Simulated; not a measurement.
# Th2Se6Mn2, PBE: a self-consistent calculation at fixed positions

Program: an electronic-structure code (development build), plane waves with its own PAW datasets. The cell is strained, with displaced atoms. It was generated, and needn't be a real material.

## Input

Lengths are in Å, energies in eV and positions fractional. Keys for the starting density, mixing and convergence are left out.

```yaml
crystal:
  lattice:
    - [4.018717, 0.008067, 0.005555]
    - [1.996554, -6.368439, -0.021273]
    - [-0.012801, -0.034917, -9.232443]
  atoms:
    - { symbol: Th, position: [0.746027, 0.506944, 0.772627] }
    - { symbol: Th, position: [0.255338, 0.524625, 0.231205] }
    - { symbol: Se, position: [0.086965, 0.850688, 0.777074] }
    - { symbol: Se, position: [0.968492, 0.136259, 0.249853] }
    - { symbol: Mn, position: [0.079105, 0.985837, 0.987474] }
    - { symbol: Mn, position: [0.008752, 0.046243, 0.493567] }
    - { symbol: Se, position: [0.369983, 0.23155, 0.959262] }
    - { symbol: Se, position: [0.609028, 0.67987, 0.483703] }
    - { symbol: Se, position: [0.676637, 0.702849, 0.06061] }
    - { symbol: Se, position: [0.303748, 0.294674, 0.583184] }
kpoints:
  mp_grid: { grid: [5, 3, 2], shift: [0.5, 0.0, 0.0] }
magnetization:
  spin_polarized: false
scf:
  occupations: { method: fermi_dirac }
  lower_state_search: "off"
hamiltonian:
  pseudopotentials: { kind: paw }
  xc: pbe
basis:
  ecutwfc: 420
```

## Result

- Free energy: -67086.1009 eV per cell, -6708.6101 eV per atom (its zero depends on the PAW datasets)
- Energy extrapolated to zero smearing: -67085.8774 eV per cell
- Valence electrons: 150
- k-points at the start of the run: 16
- Spin: not polarised

Electrons near each atom are the smooth valence density's integral over a sphere (radii in Å: Th 1.40, Se 1.40, Mn 1.40). The spheres may overlap, only waves up to 11 Å⁻¹ are summed, and the values aren't ionic charges.

| Atom | Electrons |
|---|---|
| Th 1 | 8.53 |
| Th 2 | 8.49 |
| Se 3 | 15.28 |
| Se 4 | 15.09 |
| Mn 5 | 14.73 |
| Mn 6 | 14.18 |
| Se 7 | 15.13 |
| Se 8 | 15.00 |
| Se 9 | 15.25 |
| Se 10 | 15.06 |

Long-wave Fourier components of the smooth valence density, as its integral over the cell times exp(-iG·r), in electrons:

| h k l | d, Å | Re | Im |
|---|---|---|---|
| 0 0 1 | 9.232 | 5.76 | 4.57 |
| 0 1 0 | 6.372 | 14.2 | -1.55 |
| 0 1 1 | 5.263 | 2.28 | 5.02 |
| 0 1 -1 | 5.226 | 11.5 | 4.96 |
| 0 0 2 | 4.616 | 26.5 | -3.79 |
| 1 0 0 | 3.837 | 16.7 | -12.1 |
| 1 1 0 | 3.828 | 11.9 | -17.8 |
| 0 1 2 | 3.752 | 8.48 | 9.48 |
| 0 1 -2 | 3.725 | 11.3 | -10.6 |
| 1 0 -1 | 3.549 | -11.4 | 0.39 |
| 1 0 1 | 3.537 | 11.8 | -4.36 |
| 1 1 -1 | 3.537 | 6.98 | 7.83 |
| 1 1 1 | 3.536 | -15.6 | 1.86 |
| 0 2 0 | 3.186 | -14.2 | -17.9 |

This state isn't known to be the ground state.
